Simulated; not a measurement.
# Be2ZrSb2, a composed functional: a self-consistent calculation at fixed positions

Program: an electronic-structure code (development build), plane waves with its own PAW datasets. The cell is a known structure type with other elements put in, at an estimated volume. It was generated, and needn't be a real material.

## Input

Lengths are in Å, energies in eV and positions fractional. Keys for the starting density, mixing and convergence are left out.

```yaml
crystal:
  lattice:
    - [4.125149, 0.0, 0.0]
    - [-2.062575, 3.572485, 0.0]
    - [0.0, 0.0, 6.933149]
  atoms:
    - { symbol: Be, position: [0.3333, 0.6667, 0.6307] }
    - { symbol: Be, position: [0.6667, 0.3333, 0.3693] }
    - { symbol: Zr, position: [0.0, 0.0, 0.0] }
    - { symbol: Sb, position: [0.3333, 0.6667, 0.2571] }
    - { symbol: Sb, position: [0.6667, 0.3333, 0.7429] }
kpoints:
  mp_grid: { grid: [5, 5, 3], shift: [0.0, 0.0, 0.0] }
magnetization:
  spin_polarized: false
scf:
  occupations: { method: tetrahedron }
  lower_state_search: "off"
hamiltonian:
  pseudopotentials: { kind: paw }
  xc: { exchange: { rpw86: 0.86, rpbe: 0.14 }, correlation: vwn5 }
basis:
  ecutwfc: 420
```

## Result

- Free energy: -17633.3297 eV per cell, -3526.6659 eV per atom (its zero depends on the PAW datasets)
- Valence electrons: 46
- k-points at the start of the run: 24
- Spin: not polarised

Electrons near each atom are the smooth valence density's integral over a sphere (radii in Å: Be 1.31, Zr 1.40, Sb 1.40). The spheres may overlap, only waves up to 11 Å⁻¹ are summed, and the values aren't ionic charges.

| Atom | Electrons |
|---|---|
| Be 1 | 1.75 |
| Be 2 | 1.75 |
| Zr 3 | 10.04 |
| Sb 4 | 13.43 |
| Sb 5 | 13.43 |

Long-wave Fourier components of the smooth valence density, as its integral over the cell times exp(-iG·r), in electrons:

| h k l | d, Å | Re | Im |
|---|---|---|---|
| 0 0 1 | 6.933 | 6.92 | 0.00 |
| 1 0 0 | 3.572 | -3.90 | 0.00 |
| 0 1 0 | 3.572 | -3.90 | 0.00 |
| 1 -1 0 | 3.572 | -3.92 | 0.00 |
| 0 0 2 | 3.467 | -13.2 | 0.00 |
| 1 0 1 | 3.176 | -8.23 | 0.00 |
| 1 0 -1 | 3.176 | 22.6 | 0.00 |
| 0 1 1 | 3.176 | 22.6 | 0.00 |
| 0 1 -1 | 3.176 | -8.23 | 0.00 |
| 1 -1 1 | 3.176 | 22.6 | 0.00 |
| 1 -1 -1 | 3.176 | -8.22 | 0.00 |
| 1 0 2 | 2.488 | 12.8 | 0.00 |
| 1 0 -2 | 2.488 | 11.4 | 0.00 |
| 0 1 2 | 2.488 | 11.4 | 0.00 |

This state isn't known to be the ground state.
